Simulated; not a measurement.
# Ir6Sc2B2, a composed functional: a self-consistent calculation at fixed positions

Program: an electronic-structure code (development build), plane waves with its own PAW datasets. The cell is strained, with displaced atoms. It was generated, and needn't be a real material.

## Input

Lengths are in Å, energies in eV and positions fractional. Keys for the starting density, mixing and convergence are left out.

```yaml
crystal:
  lattice:
    - [4.05775, 0.082839, -4.05366]
    - [0.027614, 3.999182, -0.055225]
    - [3.989219, -0.027612, 3.985129]
  atoms:
    - { symbol: Ir, position: [0.268522, 0.463069, 0.754404] }
    - { symbol: Ir, position: [0.736056, 0.533701, 0.298328] }
    - { symbol: Ir, position: [0.04074, 0.029472, 0.46084] }
    - { symbol: Ir, position: [0.466721, 0.038109, 0.984679] }
    - { symbol: Ir, position: [0.195801, 0.499694, 0.248249] }
    - { symbol: Ir, position: [0.753637, 0.532944, 0.690028] }
    - { symbol: Sc, position: [0.947576, 0.037333, 0.005927] }
    - { symbol: Sc, position: [0.515744, 0.992735, 0.52088] }
    - { symbol: B, position: [0.007968, 0.459234, 0.508754] }
    - { symbol: B, position: [0.506394, 0.456051, 0.015276] }
kpoints:
  mp_grid: { grid: [3, 5, 3], shift: [0.5, 0.5, 0.5] }
magnetization:
  spin_polarized: false
scf:
  occupations: { method: fermi_dirac, width: 0.0727 }
  lower_state_search: "off"
hamiltonian:
  pseudopotentials: { kind: paw }
  xc:
    exchange: { pbe: { weight: 1.0, kappa: 1.18, mu: 0.2575 } }
    correlation: lda
basis:
  ecutwfc: 420
```

## Result

- Free energy: -77225.4591 eV per cell, -7722.5459 eV per atom (its zero depends on the PAW datasets)
- Energy extrapolated to zero smearing: -77225.4035 eV per cell
- Valence electrons: 130
- k-points at the start of the run: 23
- Spin: not polarised

Electrons near each atom are the smooth valence density's integral over a sphere (radii in Å: Ir 1.40, Sc 1.40, B 1.15). The spheres may overlap, only waves up to 11 Å⁻¹ are summed, and the values aren't ionic charges.

| Atom | Electrons |
|---|---|
| Ir 1 | 16.59 |
| Ir 2 | 16.87 |
| Ir 3 | 16.86 |
| Ir 4 | 16.75 |
| Ir 5 | 16.72 |
| Ir 6 | 16.95 |
| Sc 7 | 9.83 |
| Sc 8 | 10.18 |
| B 9 | 5.47 |
| B 10 | 4.34 |

Long-wave Fourier components of the smooth valence density, as its integral over the cell times exp(-iG·r), in electrons:

| h k l | d, Å | Re | Im |
|---|---|---|---|
| 1 0 0 | 5.734 | 1.60 | -1.98 |
| 0 0 1 | 5.638 | -8.70 | -1.73 |
| 1 0 1 | 4.023 | -12.0 | -15.9 |
| 1 0 -1 | 4.018 | -12.8 | 3.13 |
| 0 1 0 | 3.998 | -12.9 | -5.55 |
| 1 1 0 | 3.325 | -10.1 | -3.68 |
| 0 1 -1 | 3.276 | 4.49 | -3.82 |
| 0 1 1 | 3.246 | 8.86 | -4.47 |
| 1 -1 0 | 3.236 | 5.24 | -1.44 |
| 1 1 -1 | 2.873 | -0.12 | 15.1 |
| 2 0 0 | 2.867 | -5.06 | -3.60 |
| 1 1 1 | 2.855 | -3.93 | 8.76 |
| 0 0 2 | 2.819 | -1.42 | 2.98 |
| 1 -1 1 | 2.817 | -5.22 | 5.41 |

This state isn't known to be the ground state.
